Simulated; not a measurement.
# F6CdPtB2Os3Lu, r2SCAN: a self-consistent calculation at fixed positions

Program: an electronic-structure code (development build), plane waves with its own PAW datasets. The cell is a stack of two films. It was generated, and needn't be a real material.

## Input

Lengths are in Å, energies in eV and positions fractional. Keys for the starting density, mixing and convergence are left out.

```yaml
crystal:
  lattice:
    - [5.424724, -0.047957, 0.0531]
    - [-2.483739, 4.662515, -0.100149]
    - [0.076782, -0.132248, 8.141001]
  atoms:
    - { symbol: F, position: [0.073236, 0.458726, 0.188667] }
    - { symbol: F, position: [0.147239, 0.011839, 0.372167] }
    - { symbol: F, position: [0.998406, 0.98082, 0.042802] }
    - { symbol: F, position: [0.471504, 0.04384, 0.112051] }
    - { symbol: F, position: [0.620699, 0.09269, 0.496843] }
    - { symbol: F, position: [0.522372, 0.514516, 0.307488] }
    - { symbol: Cd, position: [0.860677, 0.544534, 0.446281] }
    - { symbol: Pt, position: [0.244181, 0.273008, 0.163316] }
    - { symbol: B, position: [0.469599, 0.954626, 0.656761] }
    - { symbol: B, position: [0.778029, 0.628347, 0.644111] }
    - { symbol: Os, position: [0.62597, 0.258775, 0.829993] }
    - { symbol: Os, position: [0.639967, 0.766638, 0.84051] }
    - { symbol: Os, position: [0.113822, 0.762595, 0.825465] }
    - { symbol: Lu, position: [0.155729, 0.276817, 0.660706] }
kpoints:
  mp_grid: { grid: [4, 4, 3], shift: [0.0, 0.0, 0.5] }
magnetization:
  spin_polarized: false
scf:
  occupations: { method: gaussian, width: 0.075 }
  lower_state_search: "off"
hamiltonian:
  pseudopotentials: { kind: paw }
  xc: r2scan
basis:
  ecutwfc: 500
```

## Result

- Free energy: -74900.6416 eV per cell, -5350.0458 eV per atom (its zero depends on the PAW datasets)
- Energy extrapolated to zero smearing: -74900.6296 eV per cell
- Valence electrons: 159
- k-points at the start of the run: 26
- Spin: not polarised

Electrons near each atom are the smooth valence density's integral over a sphere (radii in Å: F 0.96, Cd 1.40, Pt 1.40, B 1.15, Os 1.40, Lu 1.40). The spheres may overlap, only waves up to 11 Å⁻¹ are summed, and the values aren't ionic charges.

| Atom | Electrons |
|---|---|
| F 1 | 7.01 |
| F 2 | 6.71 |
| F 3 | 6.90 |
| F 4 | 6.67 |
| F 5 | 6.79 |
| F 6 | 6.85 |
| Cd 7 | 19.16 |
| Pt 8 | 18.57 |
| B 9 | 3.42 |
| B 10 | 3.63 |
| Os 11 | 15.07 |
| Os 12 | 15.04 |
| Os 13 | 14.97 |
| Lu 14 | 22.78 |

Long-wave Fourier components of the smooth valence density, as its integral over the cell times exp(-iG·r), in electrons:

| h k l | d, Å | Re | Im |
|---|---|---|---|
| 0 0 1 | 8.137 | -2.50 | 18.2 |
| 1 0 0 | 4.765 | 12.3 | -10.4 |
| 0 1 0 | 4.639 | -7.75 | -21.2 |
| 1 -1 0 | 4.598 | 14.5 | -13.5 |
| 1 0 1 | 4.115 | -19.6 | -9.15 |
| 1 0 -1 | 4.109 | -2.47 | -7.58 |
| 0 1 -1 | 4.087 | 23.3 | -0.30 |
| 0 0 2 | 4.068 | -19.0 | 2.93 |
| 1 -1 1 | 4.062 | -2.23 | -0.18 |
| 0 1 1 | 3.975 | 9.64 | 12.6 |
| 1 -1 -1 | 3.947 | 9.78 | 11.6 |
| 0 1 -2 | 3.109 | 44.7 | 13.9 |
| 1 -1 2 | 3.099 | 16.0 | -28.4 |
| 1 0 2 | 3.096 | -28.9 | 12.0 |

This state isn't known to be the ground state.
